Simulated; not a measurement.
# NbH2, r2SCAN: a self-consistent calculation at fixed positions

Program: an electronic-structure code (development build), plane waves with its own PAW datasets. The cell is strained, with displaced atoms. It was generated, and needn't be a real material.

## Input

Lengths are in Å, energies in eV and positions fractional. Keys for the starting density, mixing and convergence are left out.

```yaml
crystal:
  lattice:
    - [-0.012252, 2.230881, 2.302803]
    - [2.277534, 0.001392, 2.28916]
    - [2.287304, 2.227007, -0.008378]
  atoms:
    - { symbol: Nb, position: [0.977129, 0.989467, 0.003303] }
    - { symbol: H, position: [0.215615, 0.253784, 0.304026] }
    - { symbol: H, position: [0.725834, 0.788859, 0.72875] }
kpoints:
  mp_grid: { grid: [7, 7, 7], shift: [0.5, 0.5, 0.5] }
magnetization:
  spin_polarized: false
scf:
  occupations: { method: methfessel_paxton, width: 0.1419 }
  lower_state_search: "off"
hamiltonian:
  pseudopotentials: { kind: paw }
  xc: r2scan
basis:
  ecutwfc: 500
```

## Result

- Free energy: -4596.2078 eV per cell, -1532.0693 eV per atom (its zero depends on the PAW datasets)
- Energy extrapolated to zero smearing: -4596.2078 eV per cell
- Valence electrons: 15
- k-points at the start of the run: 172
- Spin: not polarised

Electrons near each atom are the smooth valence density's integral over a sphere (radii in Å: Nb 1.40, H 0.66). The spheres may overlap, only waves up to 11 Å⁻¹ are summed, and the values aren't ionic charges.

| Atom | Electrons |
|---|---|
| Nb 1 | 11.53 |
| H 2 | 0.78 |
| H 3 | 0.77 |

Long-wave Fourier components of the smooth valence density, as its integral over the cell times exp(-iG·r), in electrons:

| h k l | d, Å | Re | Im |
|---|---|---|---|
| 1 0 0 | 2.634 | 5.74 | 0.83 |
| 0 0 1 | 2.628 | 5.43 | -0.08 |
| 1 1 1 | 2.616 | 5.69 | 1.08 |
| 0 1 0 | 2.614 | 5.82 | 0.37 |
| 1 1 0 | 2.300 | 3.57 | 0.94 |
| 0 1 1 | 2.288 | 3.67 | 0.48 |
| 1 0 1 | 2.228 | 3.45 | 0.47 |
| 1 0 -1 | 1.630 | 2.89 | 0.57 |
| 1 2 1 | 1.615 | 2.84 | 0.43 |
| 2 1 1 | 1.602 | 2.75 | 0.80 |
| 0 1 -1 | 1.599 | 2.79 | 0.17 |
| 1 -1 0 | 1.597 | 2.80 | 0.38 |
| 1 1 2 | 1.596 | 2.75 | 0.25 |
| 2 1 0 | 1.387 | 1.17 | 0.45 |

This state isn't known to be the ground state.
